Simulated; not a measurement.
# Bi2Ag2Eu2, PBE +U: a self-consistent calculation at fixed positions

Program: an electronic-structure code (development build), plane waves with its own PAW datasets. The cell is strained, with displaced atoms. It was generated, and needn't be a real material.

## Input

Lengths are in Å, energies in eV and positions fractional. Keys for the starting density, mixing and convergence are left out.

```yaml
crystal:
  lattice:
    - [4.904834, -0.016897, -0.00456]
    - [-2.467051, 4.277853, 0.004096]
    - [-0.007611, 0.003499, 8.187564]
  atoms:
    - { symbol: Bi, position: [0.317586, 0.756318, 0.269188] }
    - { symbol: Bi, position: [0.742767, 0.355017, 0.74247] }
    - { symbol: Ag, position: [0.264318, 0.656674, 0.707572] }
    - { symbol: Ag, position: [0.631427, 0.35186, 0.292628] }
    - { symbol: Eu, position: [0.977286, 0.994004, 0.967004] }
    - { symbol: Eu, position: [0.979368, 0.035231, 0.456684] }
kpoints:
  mp_grid: { grid: [4, 4, 3], shift: [0.0, 0.0, 0.5] }
magnetization:
  spin_polarized: true
scf:
  occupations: { method: fermi_dirac }
hamiltonian:
  pseudopotentials: { kind: paw }
  xc: pbe
  hubbard:
    projectors: all-electron-ortho-atomic
    sites: [{ species: Eu, l: f, u_eff: 2.72 }]
basis:
  ecutwfc: 420
```

## Result

- Free energy: -57507.5951 eV per cell, -9584.5992 eV per atom (its zero depends on the PAW datasets)
- Energy extrapolated to zero smearing: -57507.5725 eV per cell
- Valence electrons: 102
- k-points at the start of the run: 26
- Spin: collinear
- Total spin moment of the cell: about 14.0 μB

Electrons near each atom are the smooth valence density's integral over a sphere (radii in Å: Bi 1.40, Ag 1.40, Eu 1.40). The spheres may overlap, only waves up to 11 Å⁻¹ are summed, and the values aren't ionic charges. The spin moments are the program's own, from other spheres that don't overlap.

| Atom | Electrons | Spin moment, μB |
|---|---|---|
| Bi 1 | 13.06 | -0.03 |
| Bi 2 | 13.23 | -0.01 |
| Ag 3 | 18.35 | -0.01 |
| Ag 4 | 18.16 | 0.00 |
| Eu 5 | 14.81 | 6.91 |
| Eu 6 | 14.90 | 6.85 |

Long-wave Fourier components of the smooth valence density, as its integral over the cell times exp(-iG·r), in electrons:

| h k l | d, Å | Re | Im |
|---|---|---|---|
| 0 0 1 | 8.188 | -11.5 | -0.88 |
| 0 1 0 | 4.269 | 0.70 | 0.45 |
| 1 -1 0 | 4.266 | -8.92 | -2.85 |
| 1 0 0 | 4.240 | 7.88 | 0.34 |
| 0 0 2 | 4.094 | -24.8 | 12.8 |
| 0 1 1 | 3.787 | -1.07 | -4.50 |
| 1 -1 -1 | 3.786 | 17.6 | 5.91 |
| 0 1 -1 | 3.784 | 11.2 | 8.46 |
| 1 -1 1 | 3.780 | -5.80 | -8.74 |
| 1 0 -1 | 3.767 | -1.99 | -9.33 |
| 1 0 1 | 3.764 | 9.17 | 12.9 |
| 1 -1 -2 | 2.957 | 32.8 | -1.40 |
| 0 1 2 | 2.956 | 42.6 | 5.77 |
| 0 1 -2 | 2.954 | 24.7 | -12.2 |

This state isn't known to be the ground state.
